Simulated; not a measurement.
# Mn3ZnN, HSE06: a self-consistent calculation at fixed positions

Program: an electronic-structure code (development build), plane waves with its own PAW datasets. The cell is strained, with displaced atoms. It was generated, and needn't be a real material.

## Input

Lengths are in Å, energies in eV and positions fractional. Keys for the starting density, mixing and convergence are left out.

```yaml
crystal:
  lattice:
    - [3.905059, -0.029943, 0.003105]
    - [-0.029943, 3.926192, 0.005688]
    - [0.003105, 0.005688, 3.857647]
  atoms:
    - { symbol: Mn, position: [0.997061, 0.47682, 0.498426], spin: 4.5 }
    - { symbol: Mn, position: [0.503093, 0.004887, 0.509874], spin: 4.5 }
    - { symbol: Mn, position: [0.48851, 0.499894, 0.999435], spin: 4.5 }
    - { symbol: Zn, position: [0.003012, 0.005917, 0.989301] }
    - { symbol: "N", position: [0.501432, 0.515693, 0.496004] }
kpoints:
  mp_grid: { grid: [5, 5, 5], shift: [0, 0, 0] }
magnetization:
  spin_polarized: true
scf:
  occupations: { method: fermi_dirac }
hamiltonian:
  pseudopotentials: { kind: paw }
  xc: hse06
basis:
  ecutwfc: 420
```

## Result

- Free energy: -15397.5850 eV per cell, -3079.5170 eV per atom (its zero depends on the PAW datasets)
- Energy extrapolated to zero smearing: -15397.5709 eV per cell
- Valence electrons: 62
- k-points at the start of the run: 63
- Spin: collinear
- Total spin moment of the cell: about 10.6 μB

Electrons near each atom are the smooth valence density's integral over a sphere (radii in Å: Mn 1.40, Zn 1.40, N 1.02). The spheres may overlap, only waves up to 11 Å⁻¹ are summed, and the values aren't ionic charges. The spin moments are the program's own, from other spheres that don't overlap.

| Atom | Electrons | Spin moment, μB |
|---|---|---|
| Mn 1 | 14.88 | 3.23 |
| Mn 2 | 14.86 | 3.22 |
| Mn 3 | 14.93 | 3.18 |
| Zn 4 | 11.53 | -0.20 |
| N 5 | 5.28 | -0.08 |

Long-wave Fourier components of the smooth valence density, as its integral over the cell times exp(-iG·r), in electrons:

| h k l | d, Å | Re | Im |
|---|---|---|---|
| 0 1 0 | 3.926 | -6.09 | -2.09 |
| 1 0 0 | 3.905 | -6.18 | -0.56 |
| 0 0 1 | 3.858 | -6.16 | 1.21 |
| 1 -1 0 | 2.790 | 1.43 | 2.31 |
| 0 1 1 | 2.756 | 1.28 | 2.40 |
| 1 1 0 | 2.748 | 1.46 | -1.21 |
| 0 1 -1 | 2.748 | 1.21 | -0.20 |
| 1 0 1 | 2.747 | 1.35 | -1.38 |
| 1 0 -1 | 2.742 | 1.35 | -1.15 |
| 1 -1 -1 | 2.262 | 29.6 | -0.47 |
| 1 -1 1 | 2.260 | 29.6 | -0.48 |
| 1 1 1 | 2.241 | 29.3 | 1.44 |
| 1 1 -1 | 2.235 | 29.3 | 1.45 |
| 0 2 0 | 1.963 | 30.1 | 0.80 |

This state isn't known to be the ground state.
